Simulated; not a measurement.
# YSe, r2SCAN: a self-consistent calculation at fixed positions

Program: an electronic-structure code (development build), plane waves with its own PAW datasets. The cell is a known structure type with other elements put in, then strained and with its atoms displaced. It was generated, and needn't be a real material.

## Input

Lengths are in Å, energies in eV and positions fractional. Keys for the starting density, mixing and convergence are left out.

```yaml
crystal:
  lattice:
    - [-0.104716, 2.721357, 2.874634]
    - [2.815902, -0.106016, 2.875934]
    - [2.728855, 2.635609, -0.018969]
  atoms:
    - { symbol: "Y", position: [0.477847, 0.527923, 0.514693] }
    - { symbol: Se, position: [0.995059, 0.956605, 0.992741] }
kpoints:
  mp_grid: { grid: [5, 5, 6], shift: [0.0, 0.5, 0.0] }
magnetization:
  spin_polarized: false
scf:
  occupations: { method: gaussian, width: 0.0429 }
  lower_state_search: "off"
hamiltonian:
  pseudopotentials: { kind: paw }
  xc: r2scan
basis:
  ecutwfc: 500
```

## Result

- Free energy: -9341.3934 eV per cell, -4670.6967 eV per atom (its zero depends on the PAW datasets)
- Energy extrapolated to zero smearing: -9341.3930 eV per cell
- Valence electrons: 27
- k-points at the start of the run: 76
- Spin: not polarised

Electrons near each atom are the smooth valence density's integral over a sphere (radii in Å: Y 1.40, Se 1.40). The spheres may overlap, only waves up to 11 Å⁻¹ are summed, and the values aren't ionic charges.

| Atom | Electrons |
|---|---|
| Y 1 | 9.06 |
| Se 2 | 15.39 |

Long-wave Fourier components of the smooth valence density, as its integral over the cell times exp(-iG·r), in electrons:

| h k l | d, Å | Re | Im |
|---|---|---|---|
| 0 1 0 | 3.323 | 5.43 | 4.21 |
| 1 0 0 | 3.320 | 5.85 | -0.46 |
| 0 0 1 | 3.183 | 5.78 | 1.04 |
| 1 1 1 | 3.155 | 5.10 | 4.62 |
| 1 1 0 | 2.885 | 15.2 | 2.99 |
| 0 1 1 | 2.820 | 14.6 | 1.98 |
| 1 0 1 | 2.727 | 14.8 | 1.00 |
| 1 -1 0 | 2.031 | 10.4 | -1.01 |
| 1 0 -1 | 2.023 | 10.7 | 0.53 |
| 1 2 1 | 2.010 | 9.10 | 3.73 |
| 0 1 -1 | 1.989 | 10.3 | 1.52 |
| 2 1 1 | 1.974 | 9.89 | 2.88 |
| 1 1 2 | 1.896 | 9.22 | 2.29 |
| 1 2 0 | 1.739 | 3.55 | 4.07 |

This state isn't known to be the ground state.
